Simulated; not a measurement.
# Ni2S2, r2SCAN: a self-consistent calculation at fixed positions

Program: an electronic-structure code (development build), plane waves with its own PAW datasets. The cell is a known structure type with other elements put in, then strained and with its atoms displaced. It was generated, and needn't be a real material.

## Input

Lengths are in Å, energies in eV and positions fractional. Keys for the starting density, mixing and convergence are left out.

```yaml
crystal:
  lattice:
    - [1.790386, 3.009849, -0.006513]
    - [-1.705417, 2.960792, -0.011216]
    - [0.006849, -0.014906, 5.110915]
  atoms:
    - { symbol: Ni, position: [0.000787, 0.008315, 0.986599] }
    - { symbol: Ni, position: [0.989831, 0.008002, 0.508826] }
    - { symbol: S, position: [0.320216, 0.351261, 0.251959] }
    - { symbol: S, position: [0.643863, 0.67942, 0.75777] }
kpoints:
  mp_grid: { grid: [6, 6, 4], shift: [0.5, 0.5, 0.0] }
magnetization:
  spin_polarized: false
scf:
  occupations: { method: fermi_dirac }
  lower_state_search: "off"
hamiltonian:
  pseudopotentials: { kind: paw }
  xc: r2scan
basis:
  ecutwfc: 500
```

## Result

- Free energy: -13503.5874 eV per cell, -3375.8968 eV per atom (its zero depends on the PAW datasets)
- Energy extrapolated to zero smearing: -13503.5497 eV per cell
- Valence electrons: 48
- k-points at the start of the run: 72
- Spin: not polarised

Electrons near each atom are the smooth valence density's integral over a sphere (radii in Å: Ni 1.38, S 1.32). The spheres may overlap, only waves up to 11 Å⁻¹ are summed, and the values aren't ionic charges.

| Atom | Electrons |
|---|---|
| Ni 1 | 17.93 |
| Ni 2 | 17.86 |
| S 3 | 5.47 |
| S 4 | 5.55 |

Long-wave Fourier components of the smooth valence density, as the integral over the cell of the density times exp(-iG·r), in electrons:

| h k l | d, Å | Re | Im |
|---|---|---|---|
| 0 0 1 | 5.111 | 0.13 | 2.24 |
| 1 0 0 | 3.054 | 24.6 | 0.48 |
| 1 1 0 | 2.984 | 24.8 | -0.64 |
| 0 1 0 | 2.979 | 24.5 | -1.13 |
| 1 0 -1 | 2.622 | 3.34 | -2.19 |
| 1 0 1 | 2.621 | -3.43 | 0.63 |
| 1 1 -1 | 2.584 | -3.52 | -2.83 |
| 0 1 -1 | 2.580 | 3.11 | -2.01 |
| 1 1 1 | 2.571 | 3.33 | 0.83 |
| 0 1 1 | 2.568 | -3.18 | 2.16 |
| 0 0 2 | 2.555 | 21.0 | 0.95 |
| 1 0 -2 | 1.960 | 21.1 | 0.13 |
| 1 0 2 | 1.959 | 21.2 | 1.22 |
| 1 1 -2 | 1.947 | 20.8 | -0.99 |

This state isn't known to be the ground state. Spin polarisation was switched off, and a magnetic state may lie much lower.
